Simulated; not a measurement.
# O4AsBH3Bi3, PBE: a self-consistent calculation at fixed positions

Program: an electronic-structure code (development build), plane waves with its own PAW datasets. The cell is a stack of two films. It was generated, and needn't be a real material.

## Input

Lengths are in Å, energies in eV and positions fractional. Keys for the starting density, mixing and convergence are left out.

```yaml
crystal:
  lattice:
    - [4.029623, -0.003145, -0.002624]
    - [1.92545, 3.488574, -0.00446]
    - [-0.007941, -0.011372, 12.381366]
  atoms:
    - { symbol: O, position: [0.402743, 0.870628, 0.198033] }
    - { symbol: O, position: [0.837373, 0.209738, 0.130882] }
    - { symbol: O, position: [0.218798, 0.376651, 0.067885] }
    - { symbol: O, position: [0.087515, 0.339883, 0.313494] }
    - { symbol: As, position: [0.420194, 0.546312, 0.070146] }
    - { symbol: B, position: [0.112829, 0.204558, 0.182647] }
    - { symbol: H, position: [0.358108, 0.068346, 0.471666] }
    - { symbol: H, position: [0.672134, 0.445102, 0.643171] }
    - { symbol: H, position: [0.99099, 0.7871, 0.826796] }
    - { symbol: Bi, position: [0.994905, 0.771231, 0.562523] }
    - { symbol: Bi, position: [0.305805, 0.107673, 0.731398] }
    - { symbol: Bi, position: [0.687213, 0.433033, 0.916138] }
kpoints:
  mp_grid: { grid: [5, 5, 2], shift: [0.0, 0.0, 0.0] }
magnetization:
  spin_polarized: false
scf:
  occupations: { method: fermi_dirac }
  lower_state_search: "off"
hamiltonian:
  pseudopotentials: { kind: paw }
  xc: pbe
basis:
  ecutwfc: 420
```

## Result

- Free energy: -44497.7457 eV per cell, -3708.1455 eV per atom (its zero depends on the PAW datasets)
- Energy extrapolated to zero smearing: -44497.6455 eV per cell
- Valence electrons: 90
- k-points at the start of the run: 26
- Spin: not polarised

Electrons near each atom are the smooth valence density's integral over a sphere (radii in Å: O 0.95, As 1.40, B 1.15, H 0.66, Bi 1.40). The spheres may overlap, only waves up to 11 Å⁻¹ are summed, and the values aren't ionic charges.

| Atom | Electrons |
|---|---|
| O 1 | 5.86 |
| O 2 | 6.12 |
| O 3 | 6.91 |
| O 4 | 5.36 |
| As 5 | 18.14 |
| B 6 | 5.59 |
| H 7 | 0.49 |
| H 8 | 0.56 |
| H 9 | 0.54 |
| Bi 10 | 12.67 |
| Bi 11 | 12.80 |
| Bi 12 | 13.21 |

Long-wave Fourier components of the smooth valence density, as its integral over the cell times exp(-iG·r), in electrons:

| h k l | d, Å | Re | Im |
|---|---|---|---|
| 0 0 1 | 12.381 | 19.6 | 1.65 |
| 0 0 2 | 6.191 | 4.48 | -21.7 |
| 0 0 3 | 4.127 | -1.85 | -4.13 |
| 1 0 0 | 3.530 | -2.47 | -11.7 |
| 0 1 0 | 3.490 | -11.3 | -7.14 |
| 1 1 0 | 3.450 | 5.48 | -6.72 |
| 1 0 -1 | 3.394 | -14.7 | 1.64 |
| 1 0 1 | 3.394 | -21.4 | 1.47 |
| 0 1 -1 | 3.361 | -16.6 | -17.4 |
| 0 1 1 | 3.358 | -19.8 | -4.65 |
| 1 1 -1 | 3.325 | 18.5 | -5.18 |
| 1 1 1 | 3.321 | 13.3 | -13.8 |
| 0 0 4 | 3.095 | -3.51 | -10.2 |
| 1 0 -2 | 3.067 | 11.5 | 7.37 |

This state isn't known to be the ground state.
